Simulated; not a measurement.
# CuSnNi2, a composed functional: a self-consistent calculation at fixed positions

Program: an electronic-structure code (development build), plane waves with its own PAW datasets. The cell is a known structure type with other elements put in, then strained and with its atoms displaced. It was generated, and needn't be a real material.

## Input

Lengths are in Å, energies in eV and positions fractional. Keys for the starting density, mixing and convergence are left out.

```yaml
crystal:
  lattice:
    - [-0.024189, 3.016843, 3.069289]
    - [3.082547, -0.010951, 3.056051]
    - [3.118239, 3.039296, -0.046643]
  atoms:
    - { symbol: Cu, position: [0.017547, 0.988954, 0.000371] }
    - { symbol: Sn, position: [0.49975, 0.496804, 0.532386] }
    - { symbol: Ni, position: [0.262982, 0.270164, 0.226987] }
    - { symbol: Ni, position: [0.749565, 0.747252, 0.749356] }
kpoints:
  mp_grid: { grid: [5, 5, 5], shift: [0.0, 0.5, 0.5] }
magnetization:
  spin_polarized: false
scf:
  occupations: { method: fermi_dirac }
  lower_state_search: "off"
hamiltonian:
  pseudopotentials: { kind: paw }
  xc: { exchange: { pbe: 0.43, b88: 0.57 }, correlation: lyp }
basis:
  ecutwfc: 420
```

## Result

- Free energy: -24351.8710 eV per cell, -6087.9677 eV per atom (its zero depends on the PAW datasets)
- Energy extrapolated to zero smearing: -24351.8236 eV per cell
- Valence electrons: 69
- k-points at the start of the run: 63
- Spin: not polarised

Electrons near each atom are the smooth valence density's integral over a sphere (radii in Å: Cu 1.40, Sn 1.40, Ni 1.38). The spheres may overlap, only waves up to 11 Å⁻¹ are summed, and the values aren't ionic charges.

| Atom | Electrons |
|---|---|
| Cu 1 | 18.51 |
| Sn 2 | 12.43 |
| Ni 3 | 17.61 |
| Ni 4 | 17.61 |

Long-wave Fourier components of the smooth valence density, as the integral over the cell of the density times exp(-iG·r), in electrons:

| h k l | d, Å | Re | Im |
|---|---|---|---|
| 0 0 1 | 3.593 | 8.57 | 2.01 |
| 1 0 0 | 3.558 | 4.97 | -1.68 |
| 0 1 0 | 3.539 | 4.17 | 1.01 |
| 1 1 1 | 3.522 | 7.75 | 0.97 |
| 0 1 1 | 3.112 | -4.73 | -1.10 |
| 1 1 0 | 3.085 | -4.27 | 2.18 |
| 1 0 1 | 3.033 | -4.80 | -4.29 |
| 1 0 -1 | 2.212 | 40.4 | -2.69 |
| 1 1 2 | 2.176 | 39.9 | -1.49 |
| 0 1 -1 | 2.175 | 39.8 | -0.71 |
| 1 2 1 | 2.170 | 40.0 | -2.27 |
| 1 -1 0 | 2.168 | 40.1 | -1.93 |
| 2 1 1 | 2.151 | 39.7 | -4.17 |
| 0 1 2 | 1.885 | 5.03 | 2.39 |

This state isn't known to be the ground state. Spin polarisation was switched off, and a magnetic state may lie much lower.
